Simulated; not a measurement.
# Ta2O5, PBE with spin-orbit coupling: a self-consistent calculation at fixed positions

Program: an electronic-structure code (development build), plane waves with its own PAW datasets. The cell is strained, with displaced atoms. It was generated, and needn't be a real material.

## Input

Lengths are in Å, energies in eV and positions fractional. Keys for the starting density, mixing and convergence are left out.

```yaml
crystal:
  lattice:
    - [2.68520926, 2.48876543, -0.05705239]
    - [2.67845335, -2.48125315, 0.04102148]
    - [1.89372584, 0.11868186, -5.70577677]
  atoms:
    - { symbol: Ta, position: [0.20484804, 0.20195724, 0.73114736] }
    - { symbol: Ta, position: [0.77583042, 0.7895551, 0.26339344] }
    - { symbol: O, position: [0.36955581, 0.99640248, 0.06045189] }
    - { symbol: O, position: [0.96853564, 0.65922275, 0.92792213] }
    - { symbol: O, position: [0.77855865, 0.38463995, 0.67553789] }
    - { symbol: O, position: [0.59059149, 0.22845997, 0.32084881] }
    - { symbol: O, position: [0.19487655, 0.82055541, 0.49798919] }
kpoints:
  mp_grid: { grid: [5, 5, 3], shift: [0.0, 0.0, 0.5] }
magnetization:
  noncollinear: true
  spin_orbit: true
scf:
  occupations: { method: methfessel_paxton, width: 0.035 }
hamiltonian:
  pseudopotentials: { kind: paw_fr }
  xc: pbe
basis:
  ecutwfc: 420
```

## Result

- Free energy: -22747.7776 eV per cell, -3249.6825 eV per atom (its zero depends on the PAW datasets)
- Energy extrapolated to zero smearing: -22747.7776 eV per cell
- Valence electrons: 56
- k-points at the start of the run: 38
- Spin: spinor wavefunctions, with every site's spin moment under 0.01 μB

Electrons near each atom are the smooth valence density's integral over a sphere (radii in Å: Ta 1.40, O 0.95). The spheres may overlap, only waves up to 11 Å⁻¹ are summed, and the values aren't ionic charges.

| Atom | Electrons |
|---|---|
| Ta 1 | 11.61 |
| Ta 2 | 11.60 |
| O 3 | 5.66 |
| O 4 | 5.70 |
| O 5 | 5.89 |
| O 6 | 5.89 |
| O 7 | 5.71 |

Long-wave Fourier components of the smooth valence density, as its integral over the cell times exp(-iG·r), in electrons:

| h k l | d, Å | Re | Im |
|---|---|---|---|
| 0 0 1 | 5.697 | -2.25 | 0.22 |
| 0 1 0 | 3.571 | 5.50 | 0.70 |
| 1 0 0 | 3.536 | 3.19 | 0.41 |
| 1 0 1 | 3.409 | 10.9 | 7.66 |
| 0 1 1 | 3.331 | 11.4 | -3.23 |
| 0 0 2 | 2.848 | -6.90 | -0.01 |
| 0 1 -1 | 2.791 | -7.61 | 8.59 |
| 1 0 -1 | 2.716 | -7.37 | -8.30 |
| 1 1 1 | 2.658 | -0.73 | 0.91 |
| 1 0 2 | 2.551 | -1.97 | -7.91 |
| 1 1 0 | 2.543 | -6.73 | -1.10 |
| 1 -1 0 | 2.483 | -2.40 | -14.2 |
| 0 1 2 | 2.474 | -1.87 | 7.92 |
| 1 -1 1 | 2.311 | 0.92 | -0.84 |

This state isn't known to be the ground state.
